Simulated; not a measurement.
# Er2Se8C2, a composed functional: a self-consistent calculation at fixed positions

Program: an electronic-structure code (development build), plane waves with its own PAW datasets. The cell is a known structure type with other elements put in, at an estimated volume. It was generated, and needn't be a real material.

## Input

Lengths are in Å, energies in eV and positions fractional. Keys for the starting density, mixing and convergence are left out.

```yaml
crystal:
  lattice:
    - [-4.47435229, 4.47435229, 3.92766336]
    - [4.47435229, -4.47435229, 3.92766336]
    - [4.47435229, 4.47435229, -3.92766336]
  atoms:
    - { symbol: Er, position: [0.875, 0.125, 0.75] }
    - { symbol: Er, position: [0.125, 0.875, 0.25] }
    - { symbol: Se, position: [0.633, 0.197, 0.436] }
    - { symbol: Se, position: [0.197, 0.261, 0.564] }
    - { symbol: Se, position: [0.261, 0.197, 0.064] }
    - { symbol: Se, position: [0.197, 0.633, 0.936] }
    - { symbol: Se, position: [0.367, 0.803, 0.564] }
    - { symbol: Se, position: [0.803, 0.367, 0.064] }
    - { symbol: Se, position: [0.739, 0.803, 0.936] }
    - { symbol: Se, position: [0.803, 0.739, 0.436] }
    - { symbol: C, position: [0.625, 0.375, 0.25] }
    - { symbol: C, position: [0.375, 0.625, 0.75] }
kpoints:
  mp_grid: { grid: [3, 3, 3], shift: [0.5, 0.5, 0.5] }
magnetization:
  spin_polarized: false
scf:
  occupations: { method: methfessel_paxton, width: 0.1428 }
  lower_state_search: "off"
hamiltonian:
  pseudopotentials: { kind: paw }
  xc: { exchange: { rpw86: 0.74, b88: 0.26 }, correlation: vwn5 }
basis:
  ecutwfc: 420
```

## Result

- Free energy: -69249.7864 eV per cell, -5770.8155 eV per atom (its zero depends on the PAW datasets)
- Energy extrapolated to zero smearing: -69249.7844 eV per cell
- Valence electrons: 180
- k-points at the start of the run: 6
- Spin: not polarised

Electrons near each atom are the smooth valence density's integral over a sphere (radii in Å: Er 1.40, Se 1.40, C 1.06). The spheres may overlap, only waves up to 11 Å⁻¹ are summed, and the values aren't ionic charges.

| Atom | Electrons |
|---|---|
| Er 1 | 19.98 |
| Er 2 | 19.98 |
| Se 3 | 14.93 |
| Se 4 | 14.93 |
| Se 5 | 14.93 |
| Se 6 | 14.93 |
| Se 7 | 14.93 |
| Se 8 | 14.93 |
| Se 9 | 14.93 |
| Se 10 | 14.93 |
| C 11 | 3.43 |
| C 12 | 3.43 |

Long-wave Fourier components of the smooth valence density, as its integral over the cell times exp(-iG·r), in electrons:

| h k l | d, Å | Re | Im |
|---|---|---|---|
| 0 1 0 | 5.904 | 19.9 | 0.00 |
| 0 1 -1 | 5.904 | -19.9 | 0.00 |
| 1 0 0 | 5.904 | 19.9 | 0.00 |
| 1 0 -1 | 5.904 | 19.9 | 0.00 |
| 1 -1 1 | 4.474 | -57.2 | 0.00 |
| 1 -1 -1 | 4.474 | 57.2 | 0.00 |
| 0 1 1 | 3.566 | -9.53 | 0.00 |
| 0 1 -2 | 3.566 | 9.53 | 0.00 |
| 1 0 -2 | 3.566 | 9.53 | 0.00 |
| 1 -2 0 | 3.566 | 9.53 | 0.00 |
| 1 -2 1 | 3.566 | 9.53 | 0.00 |
| 2 -1 0 | 3.566 | 9.53 | 0.00 |
| 2 -1 -1 | 3.566 | -9.53 | 0.00 |
| 1 0 1 | 3.566 | 9.53 | 0.00 |

This state isn't known to be the ground state.
